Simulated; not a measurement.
# PbPtS4Li2, PBE: a self-consistent calculation at fixed positions

Program: an electronic-structure code (development build), plane waves with its own PAW datasets. The cell is a known structure type with other elements put in, then strained and with its atoms displaced. It was generated, and needn't be a real material.

## Input

Lengths are in Å, energies in eV and positions fractional. Keys for the starting density, mixing and convergence are left out.

```yaml
crystal:
  lattice:
    - [-3.276353, 3.062287, 3.927012]
    - [3.059724, -3.194468, 3.856035]
    - [3.333948, 3.252062, -4.038108]
  atoms:
    - { symbol: Pb, position: [0.019143, 0.0151, 0.024051] }
    - { symbol: Pt, position: [0.522136, 0.505009, 0.024027] }
    - { symbol: S, position: [0.426073, 0.44487, 0.563419] }
    - { symbol: S, position: [0.533118, 0.147153, 0.002745] }
    - { symbol: S, position: [0.88348, 0.879109, 0.380153] }
    - { symbol: S, position: [0.133702, 0.530975, 0.01873] }
    - { symbol: Li, position: [0.728443, 0.218433, 0.463495] }
    - { symbol: Li, position: [0.271991, 0.756497, 0.50023] }
kpoints:
  mp_grid: { grid: [4, 4, 4], shift: [0.5, 0.5, 0.0] }
magnetization:
  spin_polarized: false
scf:
  occupations: { method: fermi_dirac }
  lower_state_search: "off"
hamiltonian:
  pseudopotentials: { kind: paw }
  xc: pbe
basis:
  ecutwfc: 420
```

## Result

- Free energy: -28449.8374 eV per cell, -3556.2297 eV per atom (its zero depends on the PAW datasets)
- Energy extrapolated to zero smearing: -28449.7464 eV per cell
- Valence electrons: 62
- k-points at the start of the run: 32
- Spin: not polarised

Electrons near each atom are the smooth valence density's integral over a sphere (radii in Å: Pb 1.40, Pt 1.40, S 1.32, Li 1.40). The spheres may overlap, only waves up to 11 Å⁻¹ are summed, and the values aren't ionic charges.

| Atom | Electrons |
|---|---|
| Pb 1 | 11.87 |
| Pt 2 | 17.45 |
| S 3 | 5.33 |
| S 4 | 5.68 |
| S 5 | 5.57 |
| S 6 | 5.34 |
| Li 7 | 2.97 |
| Li 8 | 3.15 |

Long-wave Fourier components of the smooth valence density, as its integral over the cell times exp(-iG·r), in electrons:

| h k l | d, Å | Re | Im |
|---|---|---|---|
| 1 0 -1 | 5.074 | -6.45 | 1.57 |
| 0 1 -1 | 4.982 | -6.76 | -1.33 |
| 1 0 0 | 4.820 | -6.55 | -0.68 |
| 0 1 0 | 4.804 | -6.12 | -1.61 |
| 0 0 1 | 4.527 | 20.9 | -5.97 |
| 1 -1 0 | 4.452 | 21.4 | -1.23 |
| 1 1 -1 | 3.885 | 10.1 | -0.38 |
| 1 -1 -1 | 3.193 | 13.6 | 0.83 |
| 1 -1 1 | 3.155 | 13.1 | -5.14 |
| 1 1 -2 | 3.046 | 21.6 | 8.50 |
| 2 0 -1 | 2.949 | 21.3 | -10.1 |
| 0 2 -1 | 2.906 | 20.1 | -6.18 |
| 1 1 0 | 2.859 | 20.3 | 5.49 |
| 1 0 -2 | 2.750 | -2.16 | -5.10 |

This state isn't known to be the ground state.
